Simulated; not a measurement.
# Au2In4, PBEsol: a self-consistent calculation at fixed positions

Program: an electronic-structure code (development build), plane waves with its own PAW datasets. The cell is a known structure type with other elements put in, at an estimated volume. It was generated, and needn't be a real material.

## Input

Lengths are in Å, energies in eV and positions fractional. Keys for the starting density, mixing and convergence are left out.

```yaml
crystal:
  lattice:
    - [0.0, 0.0, 5.436323]
    - [3.523902, -3.523902, 2.718162]
    - [3.523902, 3.523902, -2.718162]
  atoms:
    - { symbol: Au, position: [0.25, 0.0, 0.0] }
    - { symbol: Au, position: [0.75, 0.0, 0.0] }
    - { symbol: In, position: [0.66, 0.5, 0.82] }
    - { symbol: In, position: [0.16, 0.18, 0.5] }
    - { symbol: In, position: [0.34, 0.5, 0.18] }
    - { symbol: In, position: [0.84, 0.82, 0.5] }
kpoints:
  mp_grid: { grid: [4, 4, 4], shift: [0.0, 0.0, 0.0] }
magnetization:
  spin_polarized: false
scf:
  occupations: { method: tetrahedron }
  lower_state_search: "off"
hamiltonian:
  pseudopotentials: { kind: paw }
  xc: pbesol
basis:
  ecutwfc: 420
```

## Result

- Free energy: -48116.4992 eV per cell, -8019.4165 eV per atom (its zero depends on the PAW datasets)
- Valence electrons: 90
- k-points at the start of the run: 13
- Spin: not polarised

Electrons near each atom are the smooth valence density's integral over a sphere (radii in Å: Au 1.40, In 1.40). The spheres may overlap, only waves up to 11 Å⁻¹ are summed, and the values aren't ionic charges.

| Atom | Electrons |
|---|---|
| Au 1 | 17.91 |
| Au 2 | 17.91 |
| In 3 | 11.40 |
| In 4 | 11.40 |
| In 5 | 11.40 |
| In 6 | 11.40 |

Long-wave Fourier components of the smooth valence density, as the integral over the cell of the density times exp(-iG·r), in electrons:

| h k l | d, Å | Re | Im |
|---|---|---|---|
| 0 0 1 | 4.984 | 19.6 | 0.00 |
| 0 1 0 | 4.984 | 19.6 | 0.00 |
| 0 1 -1 | 3.524 | 12.0 | 0.00 |
| 0 1 1 | 3.524 | 12.0 | 0.00 |
| 1 0 1 | 2.727 | -21.0 | 0.00 |
| 1 0 -2 | 2.727 | 21.0 | 0.00 |
| 1 1 1 | 2.727 | 21.0 | 0.00 |
| 1 1 -2 | 2.727 | -21.0 | 0.00 |
| 1 2 0 | 2.727 | -21.0 | 0.00 |
| 1 2 -1 | 2.727 | 21.0 | 0.00 |
| 1 -1 0 | 2.727 | 21.0 | 0.00 |
| 1 -1 -1 | 2.727 | -21.0 | 0.00 |
| 2 1 -1 | 2.718 | 6.20 | 0.00 |
| 0 0 2 | 2.492 | 23.8 | 0.00 |

This state isn't known to be the ground state.
